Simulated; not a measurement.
# Si4Mo4Co4, PBE: a self-consistent calculation at fixed positions

Program: an electronic-structure code (development build), plane waves with its own PAW datasets. The cell is a known structure type with other elements put in, then strained and with its atoms displaced. It was generated, and needn't be a real material.

## Input

Lengths are in Å, energies in eV and positions fractional. Keys for the starting density, mixing and convergence are left out.

```yaml
crystal:
  lattice:
    - [6.205, -0.06602, -0.101128]
    - [-0.037217, 3.562449, 0.057807]
    - [-0.116595, 0.118227, 7.313179]
  atoms:
    - { symbol: Si, position: [0.770081, 0.26998, 0.589835] }
    - { symbol: Si, position: [0.725085, 0.729369, 0.084217] }
    - { symbol: Si, position: [0.256413, 0.271772, 0.903878] }
    - { symbol: Si, position: [0.229276, 0.756903, 0.419626] }
    - { symbol: Mo, position: [0.004743, 0.275166, 0.168957] }
    - { symbol: Mo, position: [0.497516, 0.785888, 0.685949] }
    - { symbol: Mo, position: [0.492757, 0.302662, 0.320073] }
    - { symbol: Mo, position: [0.989528, 0.753725, 0.824687] }
    - { symbol: Co, position: [0.12711, 0.253453, 0.561066] }
    - { symbol: Co, position: [0.353615, 0.755567, 0.069654] }
    - { symbol: Co, position: [0.669151, 0.244679, 0.906383] }
    - { symbol: Co, position: [0.841375, 0.748025, 0.427893] }
kpoints:
  mp_grid: { grid: [3, 5, 3], shift: [0.0, 0.0, 0.0] }
magnetization:
  spin_polarized: false
scf:
  occupations: { method: fermi_dirac }
  lower_state_search: "off"
hamiltonian:
  pseudopotentials: { kind: paw }
  xc: pbe
basis:
  ecutwfc: 420
```

## Result

- Free energy: -42875.3236 eV per cell, -3572.9436 eV per atom (its zero depends on the PAW datasets)
- Energy extrapolated to zero smearing: -42875.1247 eV per cell
- Valence electrons: 140
- k-points at the start of the run: 23
- Spin: not polarised

Electrons near each atom are the smooth valence density's integral over a sphere (radii in Å: Si 1.40, Mo 1.40, Co 1.39). The spheres may overlap, only waves up to 11 Å⁻¹ are summed, and the values aren't ionic charges.

| Atom | Electrons |
|---|---|
| Si 1 | 4.27 |
| Si 2 | 4.09 |
| Si 3 | 4.06 |
| Si 4 | 4.16 |
| Mo 5 | 12.57 |
| Mo 6 | 12.63 |
| Mo 7 | 12.60 |
| Mo 8 | 12.68 |
| Co 9 | 17.31 |
| Co 10 | 17.19 |
| Co 11 | 17.26 |
| Co 12 | 17.18 |

Long-wave Fourier components of the smooth valence density, as the integral over the cell of the density times exp(-iG·r), in electrons:

| h k l | d, Å | Re | Im |
|---|---|---|---|
| 0 0 1 | 7.308 | -0.02 | 1.89 |
| 1 0 0 | 6.202 | 2.51 | 2.85 |
| 1 0 -1 | 4.804 | -9.23 | -0.99 |
| 1 0 1 | 4.656 | -17.0 | -0.36 |
| 0 0 2 | 3.654 | 13.4 | 3.49 |
| 0 1 0 | 3.561 | -2.30 | 0.39 |
| 0 1 1 | 3.242 | -2.00 | 6.72 |
| 1 0 -2 | 3.193 | 34.7 | -0.89 |
| 0 1 -1 | 3.161 | 3.45 | -4.00 |
| 1 -1 0 | 3.115 | -1.52 | 3.87 |
| 1 0 2 | 3.105 | -24.1 | -3.22 |
| 2 0 0 | 3.101 | 11.2 | 1.60 |
| 1 1 0 | 3.061 | -0.54 | -3.77 |
| 1 -1 -1 | 2.912 | -32.9 | 6.21 |

This state isn't known to be the ground state. Spin polarisation was switched off, and a magnetic state may lie much lower.
